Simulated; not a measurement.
# TiO3Y, r2SCAN: a self-consistent calculation at fixed positions

Program: an electronic-structure code (development build), plane waves with its own PAW datasets. The cell is a known structure type with other elements put in, at an estimated volume. It was generated, and needn't be a real material.

## Input

Lengths are in Å, energies in eV and positions fractional. Keys for the starting density, mixing and convergence are left out.

```yaml
crystal:
  lattice:
    - [4.07811518, 0.0, 0.0]
    - [0.0, 4.07811518, 0.0]
    - [0.0, 0.0, 4.07811518]
  atoms:
    - { symbol: Ti, position: [0.0, 0.0, 0.0], spin: 1.0 }
    - { symbol: O, position: [0.5, 0.0, 0.0] }
    - { symbol: O, position: [0.0, 0.5, 0.0] }
    - { symbol: O, position: [0.0, 0.0, 0.5] }
    - { symbol: "Y", position: [0.5, 0.5, 0.5] }
kpoints:
  mp_grid: { grid: [5, 5, 5], shift: [0.5, 0.5, 0.5] }
magnetization:
  spin_polarized: true
scf:
  occupations: { method: gaussian, width: 0.0427 }
hamiltonian:
  pseudopotentials: { kind: paw }
  xc: r2scan
basis:
  ecutwfc: 500
```

## Result

- Free energy: -8077.4302 eV per cell, -1615.4860 eV per atom (its zero depends on the PAW datasets)
- Energy extrapolated to zero smearing: -8077.4295 eV per cell
- Valence electrons: 41
- k-points at the start of the run: 10
- Spin: collinear
- Total spin moment of the cell: about 0.2 μB

Electrons near each atom are the smooth valence density's integral over a sphere (radii in Å: Ti 1.40, O 0.95, Y 1.40). The spheres may overlap, only waves up to 11 Å⁻¹ are summed, and the values aren't ionic charges. The spin moments are the program's own, from other spheres that don't overlap.

| Atom | Electrons | Spin moment, μB |
|---|---|---|
| Ti 1 | 11.49 | 0.08 |
| O 2 | 5.68 | 0.00 |
| O 3 | 5.68 | 0.00 |
| O 4 | 5.68 | 0.00 |
| Y 5 | 8.48 | 0.05 |

Long-wave Fourier components of the smooth valence density, as the integral over the cell of the density times exp(-iG·r), in electrons:

| h k l | d, Å | Re | Im |
|---|---|---|---|
| 0 0 1 | 4.078 | 7.22 | 0.00 |
| 0 1 0 | 4.078 | 7.22 | 0.00 |
| 1 0 0 | 4.078 | 7.22 | 0.00 |
| 0 1 1 | 2.884 | 7.47 | 0.00 |
| 0 1 -1 | 2.884 | 7.47 | 0.00 |
| 1 0 1 | 2.884 | 7.47 | 0.00 |
| 1 0 -1 | 2.884 | 7.47 | 0.00 |
| 1 1 0 | 2.884 | 7.47 | 0.00 |
| 1 -1 0 | 2.884 | 7.47 | 0.00 |
| 1 1 1 | 2.354 | -9.10 | 0.00 |
| 1 1 -1 | 2.354 | -9.10 | 0.00 |
| 1 -1 1 | 2.354 | -9.10 | 0.00 |
| 1 -1 -1 | 2.354 | -9.10 | 0.00 |
| 0 0 2 | 2.039 | 17.2 | 0.00 |

This state isn't known to be the ground state.
